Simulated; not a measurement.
# H2BaGa2, PBEsol: a self-consistent calculation at fixed positions

Program: an electronic-structure code (development build), plane waves with its own PAW datasets. The cell is disordered. It was generated, and needn't be a real material.

## Input

Lengths are in Å, energies in eV and positions fractional. Keys for the starting density, mixing and convergence are left out.

```yaml
crystal:
  lattice:
    - [4.805231, 0.08364, 0.093598]
    - [0.729566, 4.44846, -0.193954]
    - [-0.126102, -0.7736, 4.468494]
  atoms:
    - { symbol: H, position: [0.340083, 0.495938, 0.663409] }
    - { symbol: H, position: [0.131866, 0.768081, 0.103855] }
    - { symbol: Ba, position: [0.828795, 0.804407, 0.606023] }
    - { symbol: Ga, position: [0.108332, 0.262307, 0.076869] }
    - { symbol: Ga, position: [0.565575, 0.447471, 0.032827] }
kpoints:
  mp_grid: { grid: [4, 4, 4], shift: [0.5, 0.0, 0.5] }
magnetization:
  spin_polarized: false
scf:
  occupations: { method: fermi_dirac }
  lower_state_search: "off"
hamiltonian:
  pseudopotentials: { kind: paw }
  xc: pbesol
basis:
  ecutwfc: 420
```

## Result

- Free energy: -13379.7155 eV per cell, -2675.9431 eV per atom (its zero depends on the PAW datasets)
- Energy extrapolated to zero smearing: -13379.6764 eV per cell
- Valence electrons: 38
- k-points at the start of the run: 32
- Spin: not polarised

Electrons near each atom are the smooth valence density's integral over a sphere (radii in Å: H 0.66, Ba 1.40, Ga 1.40). The spheres may overlap, only waves up to 11 Å⁻¹ are summed, and the values aren't ionic charges.

| Atom | Electrons |
|---|---|
| H 1 | 0.55 |
| H 2 | 0.57 |
| Ba 3 | 7.46 |
| Ga 4 | 11.94 |
| Ga 5 | 12.03 |

Long-wave Fourier components of the smooth valence density, as its integral over the cell times exp(-iG·r), in electrons:

| h k l | d, Å | Re | Im |
|---|---|---|---|
| 1 0 0 | 4.728 | 1.52 | 1.55 |
| 0 0 1 | 4.429 | 15.8 | -3.44 |
| 0 1 0 | 4.335 | -9.82 | -7.93 |
| 1 1 0 | 3.526 | 1.10 | -3.53 |
| 0 1 -1 | 3.499 | -3.14 | -16.8 |
| 1 0 1 | 3.278 | -6.80 | -5.51 |
| 1 0 -1 | 3.188 | 1.02 | -3.08 |
| 1 1 -1 | 2.995 | 10.4 | -8.12 |
| 1 -1 0 | 2.943 | 14.9 | 0.82 |
| 0 1 1 | 2.809 | -15.0 | -10.1 |
| 1 -1 1 | 2.661 | 9.30 | -1.13 |
| 1 1 1 | 2.571 | 0.26 | -7.50 |
| 2 0 0 | 2.364 | 5.60 | -11.7 |
| 1 -1 -1 | 2.284 | 6.17 | 1.80 |

This state isn't known to be the ground state.
